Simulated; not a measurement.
# Sb4O10Na2, PBE: a self-consistent calculation at fixed positions

Program: an electronic-structure code (development build), plane waves with its own PAW datasets. The cell is a known structure type with other elements put in, then strained and with its atoms displaced. It was generated, and needn't be a real material.

## Input

Lengths are in Å, energies in eV and positions fractional. Keys for the starting density, mixing and convergence are left out.

```yaml
crystal:
  lattice:
    - [3.39639, 4.540809, 0.006445]
    - [3.431987, -4.567733, 0.043035]
    - [3.009041, 0.01496, -6.706882]
  atoms:
    - { symbol: Sb, position: [0.291031, 0.693441, 0.738032] }
    - { symbol: Sb, position: [0.700701, 0.316765, 0.252014] }
    - { symbol: O, position: [0.639125, 0.762662, 0.579385] }
    - { symbol: O, position: [0.25285, 0.376677, 0.911469] }
    - { symbol: O, position: [0.374518, 0.25924, 0.413829] }
    - { symbol: O, position: [0.760329, 0.612958, 0.093624] }
    - { symbol: Na, position: [0.32559, 0.652811, 0.247585] }
    - { symbol: Na, position: [0.660964, 0.336046, 0.741572] }
    - { symbol: Sb, position: [0.981122, 0.988418, 0.000324] }
    - { symbol: Sb, position: [0.006332, 0.002688, 0.501012] }
    - { symbol: O, position: [0.296468, 0.908788, 0.886197] }
    - { symbol: O, position: [0.088055, 0.687177, 0.628486] }
    - { symbol: O, position: [0.708468, 0.09888, 0.11008] }
    - { symbol: O, position: [0.912498, 0.304792, 0.380888] }
    - { symbol: O, position: [0.061711, 0.928944, 0.255531] }
    - { symbol: O, position: [0.949632, 0.096604, 0.733281] }
kpoints:
  mp_grid: { grid: [4, 4, 3], shift: [0.0, 0.5, 0.5] }
magnetization:
  spin_polarized: false
scf:
  occupations: { method: cold, width: 0.2943 }
  lower_state_search: "off"
hamiltonian:
  pseudopotentials: { kind: paw }
  xc: pbe
basis:
  ecutwfc: 420
```

## Result

- Free energy: -34573.9380 eV per cell, -2160.8711 eV per atom (its zero depends on the PAW datasets)
- Energy extrapolated to zero smearing: -34573.9359 eV per cell
- Valence electrons: 138
- k-points at the start of the run: 24
- Spin: not polarised

Electrons near each atom are the smooth valence density's integral over a sphere (radii in Å: Sb 1.40, O 0.95, Na 1.40). The spheres may overlap, only waves up to 11 Å⁻¹ are summed, and the values aren't ionic charges.

| Atom | Electrons |
|---|---|
| Sb 1 | 15.38 |
| Sb 2 | 15.35 |
| O 3 | 5.80 |
| O 4 | 5.76 |
| O 5 | 5.84 |
| O 6 | 5.97 |
| Na 7 | 8.30 |
| Na 8 | 8.31 |
| Sb 9 | 13.89 |
| Sb 10 | 14.04 |
| O 11 | 5.85 |
| O 12 | 6.16 |
| O 13 | 5.91 |
| O 14 | 5.96 |
| O 15 | 5.79 |
| O 16 | 5.83 |

Long-wave Fourier components of the smooth valence density, as its integral over the cell times exp(-iG·r), in electrons:

| h k l | d, Å | Re | Im |
|---|---|---|---|
| 0 0 1 | 6.728 | -1.94 | -0.03 |
| 0 1 0 | 5.179 | 13.0 | -0.76 |
| 1 0 0 | 5.129 | 18.8 | 0.34 |
| 0 1 1 | 4.970 | -12.9 | 1.95 |
| 1 0 1 | 4.957 | 15.1 | 1.69 |
| 1 -1 0 | 4.554 | 3.06 | -0.66 |
| 1 -1 1 | 3.785 | -7.39 | -1.63 |
| 1 -1 -1 | 3.758 | 6.10 | 0.89 |
| 0 1 -1 | 3.574 | 15.1 | -0.47 |
| 1 0 -1 | 3.546 | -17.1 | 0.98 |
| 1 1 1 | 3.406 | -0.98 | 1.52 |
| 1 0 2 | 3.380 | 36.9 | 1.15 |
| 0 1 2 | 3.374 | 41.9 | 0.95 |
| 0 0 2 | 3.364 | -12.9 | -2.84 |

This state isn't known to be the ground state.
